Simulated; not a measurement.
# BaTiF3, r2SCAN: a self-consistent calculation at fixed positions

Program: an electronic-structure code (development build), plane waves with its own PAW datasets. The cell is a known structure type with other elements put in, at an estimated volume. It was generated, and needn't be a real material.

## Input

Lengths are in Å, energies in eV and positions fractional. Keys for the starting density, mixing and convergence are left out.

```yaml
crystal:
  lattice:
    - [4.211943, 0.0, 0.0]
    - [0.0, 4.211943, 0.0]
    - [0.0, 0.0, 4.211943]
  atoms:
    - { symbol: Ba, position: [0.5, 0.5, 0.5] }
    - { symbol: Ti, position: [0.0, 0.0, 0.0] }
    - { symbol: F, position: [0.5, 0.0, 0.0] }
    - { symbol: F, position: [0.0, 0.5, 0.0] }
    - { symbol: F, position: [0.0, 0.0, 0.5] }
kpoints:
  mp_grid: { grid: [4, 4, 4], shift: [0.0, 0.0, 0.0] }
magnetization:
  spin_polarized: false
scf:
  occupations: { method: tetrahedron }
  lower_state_search: "off"
hamiltonian:
  pseudopotentials: { kind: paw }
  xc: r2scan
basis:
  ecutwfc: 500
```

## Result

- Free energy: -10902.9941 eV per cell, -2180.5988 eV per atom (its zero depends on the PAW datasets)
- Valence electrons: 43
- k-points at the start of the run: 10
- Spin: not polarised

Electrons near each atom are the smooth valence density's integral over a sphere (radii in Å: Ba 1.40, Ti 1.40, F 0.96). The spheres may overlap, only waves up to 11 Å⁻¹ are summed, and the values aren't ionic charges.

| Atom | Electrons |
|---|---|
| Ba 1 | 7.40 |
| Ti 2 | 11.25 |
| F 3 | 6.76 |
| F 4 | 6.76 |
| F 5 | 6.76 |

Long-wave Fourier components of the smooth valence density, as its integral over the cell times exp(-iG·r), in electrons:

| h k l | d, Å | Re | Im |
|---|---|---|---|
| 0 0 1 | 4.212 | 9.82 | 0.00 |
| 0 1 0 | 4.212 | 9.82 | 0.00 |
| 1 0 0 | 4.212 | 9.82 | 0.00 |
| 0 1 1 | 2.978 | 5.29 | 0.00 |
| 0 1 -1 | 2.978 | 5.29 | 0.00 |
| 1 0 1 | 2.978 | 5.29 | 0.00 |
| 1 0 -1 | 2.978 | 5.29 | 0.00 |
| 1 1 0 | 2.978 | 5.29 | 0.00 |
| 1 -1 0 | 2.978 | 5.29 | 0.00 |
| 1 1 1 | 2.432 | -10.3 | 0.00 |
| 1 1 -1 | 2.432 | -10.3 | 0.00 |
| 1 -1 1 | 2.432 | -10.3 | 0.00 |
| 1 -1 -1 | 2.432 | -10.3 | 0.00 |
| 0 0 2 | 2.106 | 19.1 | 0.00 |

This state isn't known to be the ground state.
